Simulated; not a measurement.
# Te4Th2I4, PBE: a self-consistent calculation at fixed positions

Program: an electronic-structure code (development build), plane waves with its own PAW datasets. The cell is strained, with displaced atoms. It was generated, and needn't be a real material.

## Input

Lengths are in Å, energies in eV and positions fractional. Keys for the starting density, mixing and convergence are left out.

```yaml
crystal:
  lattice:
    - [7.936562, 0.115433, -0.047196]
    - [3.860008, -7.235027, 0.086314]
    - [2.955585, 0.152753, -7.065702]
  atoms:
    - { symbol: Te, position: [0.159982, 0.983456, 0.654163] }
    - { symbol: Te, position: [0.868338, 0.997813, 0.340362] }
    - { symbol: Th, position: [0.11213, 0.774098, 0.998042] }
    - { symbol: Th, position: [0.840163, 0.297222, 0.986523] }
    - { symbol: Te, position: [0.635403, 0.000153, 0.130154] }
    - { symbol: Te, position: [0.337868, 0.034463, 0.871617] }
    - { symbol: I, position: [0.447463, 0.536216, 0.2672] }
    - { symbol: I, position: [0.99789, 0.576907, 0.76665] }
    - { symbol: I, position: [0.544545, 0.426724, 0.738274] }
    - { symbol: I, position: [0.988876, 0.477394, 0.237382] }
kpoints:
  mp_grid: { grid: [3, 3, 3], shift: [0.5, 0.5, 0.5] }
magnetization:
  spin_polarized: false
scf:
  occupations: { method: fermi_dirac }
  lower_state_search: "off"
hamiltonian:
  pseudopotentials: { kind: paw }
  xc: pbe
basis:
  ecutwfc: 420
```

## Result

- Free energy: -84447.4129 eV per cell, -8444.7413 eV per atom (its zero depends on the PAW datasets)
- Energy extrapolated to zero smearing: -84447.4037 eV per cell
- Valence electrons: 156
- k-points at the start of the run: 14
- Spin: not polarised

Electrons near each atom are the smooth valence density's integral over a sphere (radii in Å: Te 1.40, Th 1.40, I 1.40). The spheres may overlap, only waves up to 11 Å⁻¹ are summed, and the values aren't ionic charges.

| Atom | Electrons |
|---|---|
| Te 1 | 14.18 |
| Te 2 | 14.14 |
| Th 3 | 8.60 |
| Th 4 | 8.48 |
| Te 5 | 14.06 |
| Te 6 | 14.09 |
| I 7 | 15.14 |
| I 8 | 15.16 |
| I 9 | 15.10 |
| I 10 | 15.13 |

Long-wave Fourier components of the smooth valence density, as its integral over the cell times exp(-iG·r), in electrons:

| h k l | d, Å | Re | Im |
|---|---|---|---|
| 0 1 0 | 7.288 | -1.90 | 0.49 |
| 0 0 1 | 7.046 | 22.7 | 0.50 |
| 1 0 0 | 6.569 | 13.5 | -0.57 |
| 1 1 0 | 6.490 | 13.3 | 6.88 |
| 1 0 1 | 6.027 | 21.8 | 1.83 |
| 1 1 1 | 5.843 | 6.16 | 0.90 |
| 0 1 -1 | 5.144 | -0.05 | -3.61 |
| 0 1 1 | 4.990 | 4.81 | -0.07 |
| 1 1 -1 | 4.135 | -33.4 | -0.38 |
| 1 0 -1 | 4.113 | -26.5 | 1.76 |
| 1 -1 0 | 4.074 | -10.7 | -14.8 |
| 1 2 0 | 4.017 | -13.4 | -6.30 |
| 1 -1 1 | 3.971 | 23.7 | -4.46 |
| 2 1 1 | 3.930 | -1.56 | -1.29 |

This state isn't known to be the ground state.
